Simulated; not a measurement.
# Cu2O4Cs2, r2SCAN: a self-consistent calculation at fixed positions

Program: an electronic-structure code (development build), plane waves with its own PAW datasets. The cell is disordered. It was generated, and needn't be a real material.

## Input

Lengths are in Å, energies in eV and positions fractional. Keys for the starting density, mixing and convergence are left out.

```yaml
crystal:
  lattice:
    - [5.655394, 0.491223, -0.171238]
    - [0.158043, 5.778932, -0.009496]
    - [0.345938, 0.313641, 5.592326]
  atoms:
    - { symbol: Cu, position: [0.283496, 0.536222, 0.124857] }
    - { symbol: Cu, position: [0.484241, 0.264739, 0.780478] }
    - { symbol: O, position: [0.204333, 0.814958, 0.608977] }
    - { symbol: O, position: [0.047023, 0.138985, 0.846303] }
    - { symbol: O, position: [0.976259, 0.673776, 0.39305] }
    - { symbol: O, position: [0.42484, 0.052881, 0.465944] }
    - { symbol: Cs, position: [0.899676, 0.184987, 0.348387] }
    - { symbol: Cs, position: [0.768946, 0.722919, 0.875274] }
kpoints:
  mp_grid: { grid: [3, 3, 3], shift: [0.0, 0.5, 0.0] }
magnetization:
  spin_polarized: false
scf:
  occupations: { method: fermi_dirac }
  lower_state_search: "off"
hamiltonian:
  pseudopotentials: { kind: paw }
  xc: r2scan
basis:
  ecutwfc: 500
```

## Result

- Free energy: -26893.8581 eV per cell, -3361.7323 eV per atom (its zero depends on the PAW datasets)
- Energy extrapolated to zero smearing: -26893.7435 eV per cell
- Valence electrons: 80
- k-points at the start of the run: 14
- Spin: not polarised

Electrons near each atom are the smooth valence density's integral over a sphere (radii in Å: Cu 1.40, O 0.95, Cs 1.40). The spheres may overlap, only waves up to 11 Å⁻¹ are summed, and the values aren't ionic charges.

| Atom | Electrons |
|---|---|
| Cu 1 | 17.91 |
| Cu 2 | 17.94 |
| O 3 | 5.18 |
| O 4 | 5.31 |
| O 5 | 5.34 |
| O 6 | 5.30 |
| Cs 7 | 6.70 |
| Cs 8 | 6.68 |

Long-wave Fourier components of the smooth valence density, as the integral over the cell of the density times exp(-iG·r), in electrons:

| h k l | d, Å | Re | Im |
|---|---|---|---|
| 0 1 0 | 5.736 | -8.48 | -9.14 |
| 1 0 0 | 5.640 | -7.39 | -17.4 |
| 0 0 1 | 5.601 | 5.38 | 7.48 |
| 1 1 0 | 4.267 | 4.99 | 26.4 |
| 0 1 1 | 4.116 | -1.41 | 9.50 |
| 1 0 1 | 4.035 | -11.4 | -18.6 |
| 1 0 -1 | 3.916 | 1.23 | 7.86 |
| 0 1 -1 | 3.906 | -29.8 | -14.4 |
| 1 -1 0 | 3.814 | 1.41 | -5.27 |
| 1 1 1 | 3.500 | 4.01 | 6.51 |
| 1 1 -1 | 3.298 | 4.95 | 11.6 |
| 1 -1 -1 | 3.174 | -12.2 | 6.91 |
| 1 -1 1 | 3.131 | 36.3 | 23.6 |
| 0 2 0 | 2.868 | -8.27 | -13.8 |

This state isn't known to be the ground state.
